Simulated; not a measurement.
# Br2MnOTe4, PBE with spin-orbit coupling: a self-consistent calculation at fixed positions

Program: an electronic-structure code (development build), plane waves with its own PAW datasets. The cell is a known structure type with other elements put in, then strained and with its atoms displaced. It was generated, and needn't be a real material.

## Input

Lengths are in Å, energies in eV and positions fractional. Keys for the starting density, mixing and convergence are left out.

```yaml
crystal:
  lattice:
    - [-4.250173, 4.147256, 3.45962]
    - [4.318111, -4.066963, 3.444931]
    - [4.064799, 3.88159, -3.364161]
  atoms:
    - { symbol: Br, position: [0.492336, 0.993864, 0.486379] }
    - { symbol: Br, position: [0.019823, 0.507139, 0.501254] }
    - { symbol: Mn, position: [0.500641, 0.494604, 0.011241], spin: 4.5, spin_axis: [0.62055, 0.59258, -0.51359] }
    - { symbol: O, position: [0.031978, 0.011588, 0.027169] }
    - { symbol: Te, position: [0.413929, 0.426153, 0.344937] }
    - { symbol: Te, position: [0.567975, 0.923374, 0.025822] }
    - { symbol: Te, position: [0.040911, 0.047838, 0.606729] }
    - { symbol: Te, position: [0.937644, 0.577273, 0.992965] }
kpoints:
  mp_grid: { grid: [4, 4, 3], shift: [0.5, 0.5, 0.0] }
magnetization:
  noncollinear: true
  spin_orbit: true
scf:
  occupations: { method: gaussian, width: 0.0267 }
hamiltonian:
  pseudopotentials: { kind: paw_fr }
  xc: pbe
basis:
  ecutwfc: 420
```

## Result

- Free energy: -37958.7803 eV per cell, -4744.8475 eV per atom (its zero depends on the PAW datasets)
- Energy extrapolated to zero smearing: -37958.7792 eV per cell
- Valence electrons: 99
- k-points at the start of the run: 48
- Spin: spinor wavefunctions
- Total spin moment of the cell: about (2.2, 2.2, -1.4) μB

Electrons near each atom are the smooth valence density's integral over a sphere (radii in Å: Br 1.40, Mn 1.40, O 0.95, Te 1.40). The spheres may overlap, only waves up to 11 Å⁻¹ are summed, and the values aren't ionic charges. The spin moments are the program's own, under a smooth weight round each atom that overlaps its neighbours', so an atom can show some of a neighbour's spin and they needn't add up to the total.

| Atom | Electrons | Spin moment (x, y, z), μB |
|---|---|---|
| Br 1 | 5.90 | -0.03, -0.03, 0.02 |
| Br 2 | 5.90 | -0.04, -0.03, 0.02 |
| Mn 3 | 14.05 | 2.27, 2.24, -1.45 |
| O 4 | 5.28 | 0.11, 0.12, -0.07 |
| Te 5 | 13.90 | -0.08, -0.08, 0.06 |
| Te 6 | 13.84 | -0.05, -0.05, 0.06 |
| Te 7 | 13.80 | -0.02, -0.01, -0.01 |
| Te 8 | 13.81 | -0.07, -0.06, 0.04 |

Long-wave Fourier components of the smooth valence density, as its integral over the cell times exp(-iG·r), in electrons:

| h k l | d, Å | Re | Im |
|---|---|---|---|
| 1 -1 0 | 5.929 | 17.8 | 1.08 |
| 0 0 1 | 5.665 | 16.3 | -6.63 |
| 0 1 0 | 5.380 | -6.76 | 2.06 |
| 1 0 0 | 5.295 | -6.06 | -1.59 |
| 1 0 -1 | 5.274 | -7.92 | -3.50 |
| 0 1 -1 | 5.170 | -9.02 | 2.54 |
| 1 -1 -1 | 4.188 | -6.56 | 0.79 |
| 1 -1 1 | 4.011 | -2.15 | -5.01 |
| 1 1 -1 | 3.451 | -18.3 | -2.22 |
| 1 -2 0 | 3.327 | -5.75 | 27.6 |
| 2 -1 -1 | 3.308 | -5.46 | -28.4 |
| 2 -1 0 | 3.268 | -5.37 | -27.3 |
| 0 1 1 | 3.262 | -10.1 | 24.3 |
| 1 -2 1 | 3.232 | -5.91 | 29.1 |

This state isn't known to be the ground state.
